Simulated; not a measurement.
# FeO3La, r2SCAN +U: a self-consistent calculation at fixed positions

Program: an electronic-structure code (development build), plane waves with its own PAW datasets. The cell is strained, with displaced atoms. It was generated, and needn't be a real material.

## Input

Lengths are in Å, energies in eV and positions fractional. Keys for the starting density, mixing and convergence are left out.

```yaml
crystal:
  lattice:
    - [3.958333, 0.040284, -0.02374]
    - [0.040284, 4.035978, 0.009576]
    - [-0.02374, 0.009576, 4.000024]
  atoms:
    - { symbol: Fe, position: [0.488771, 0.52419, 0.512524] }
    - { symbol: O, position: [0.497595, 0.50854, 0.976329] }
    - { symbol: O, position: [0.0261, 0.480129, 0.490004] }
    - { symbol: O, position: [0.483668, 0.999447, 0.466607] }
    - { symbol: La, position: [0.979431, 0.987882, 0.976808] }
kpoints:
  mp_grid: { grid: [5, 5, 5], shift: [0.0, 0.5, 0.5] }
magnetization:
  spin_polarized: false
scf:
  occupations: { method: methfessel_paxton, width: 0.2987 }
  lower_state_search: "off"
hamiltonian:
  pseudopotentials: { kind: paw }
  xc: r2scan
  hubbard:
    projectors: all-electron-ortho-atomic
    sites: [{ species: Fe, l: d, u_eff: 4.6 }]
basis:
  ecutwfc: 500
```

## Result

- Free energy: -12456.8051 eV per cell, -2491.3610 eV per atom (its zero depends on the PAW datasets)
- Energy extrapolated to zero smearing: -12456.8049 eV per cell
- Valence electrons: 45
- k-points at the start of the run: 63
- Spin: not polarised

Electrons near each atom are the smooth valence density's integral over a sphere (radii in Å: Fe 1.40, O 0.95, La 1.40). The spheres may overlap, only waves up to 11 Å⁻¹ are summed, and the values aren't ionic charges.

| Atom | Electrons |
|---|---|
| Fe 1 | 16.39 |
| O 2 | 5.70 |
| O 3 | 5.69 |
| O 4 | 5.68 |
| La 5 | 7.98 |

Eigenvalues of the Hubbard occupation matrices (for one spin):

- Fe 1 3d: 0.23 0.25 0.67 0.99 1.00

Long-wave Fourier components of the smooth valence density, as the integral over the cell of the density times exp(-iG·r), in electrons:

| h k l | d, Å | Re | Im |
|---|---|---|---|
| 0 1 0 | 4.035 | -12.0 | 2.06 |
| 0 0 1 | 4.000 | -12.2 | 1.22 |
| 1 0 0 | 3.958 | -12.3 | -1.61 |
| 1 1 0 | 2.854 | 10.1 | -0.63 |
| 0 1 1 | 2.848 | 9.77 | -2.27 |
| 0 1 -1 | 2.834 | 10.3 | 1.01 |
| 1 0 -1 | 2.830 | 10.1 | 2.69 |
| 1 -1 0 | 2.797 | 9.91 | 3.70 |
| 1 0 1 | 2.796 | 9.74 | 1.92 |
| 1 1 -1 | 2.329 | 3.63 | -1.30 |
| 1 1 1 | 2.318 | 3.45 | 3.96 |
| 1 -1 -1 | 2.305 | 3.80 | -5.02 |
| 1 -1 1 | 2.280 | 3.22 | 0.13 |
| 0 2 0 | 2.018 | 18.4 | -1.85 |

A later search on this cell and these settings reached a state 1.0 meV per atom lower, so the state above isn't the ground state. Spin polarisation was switched off, and a magnetic state may lie much lower.
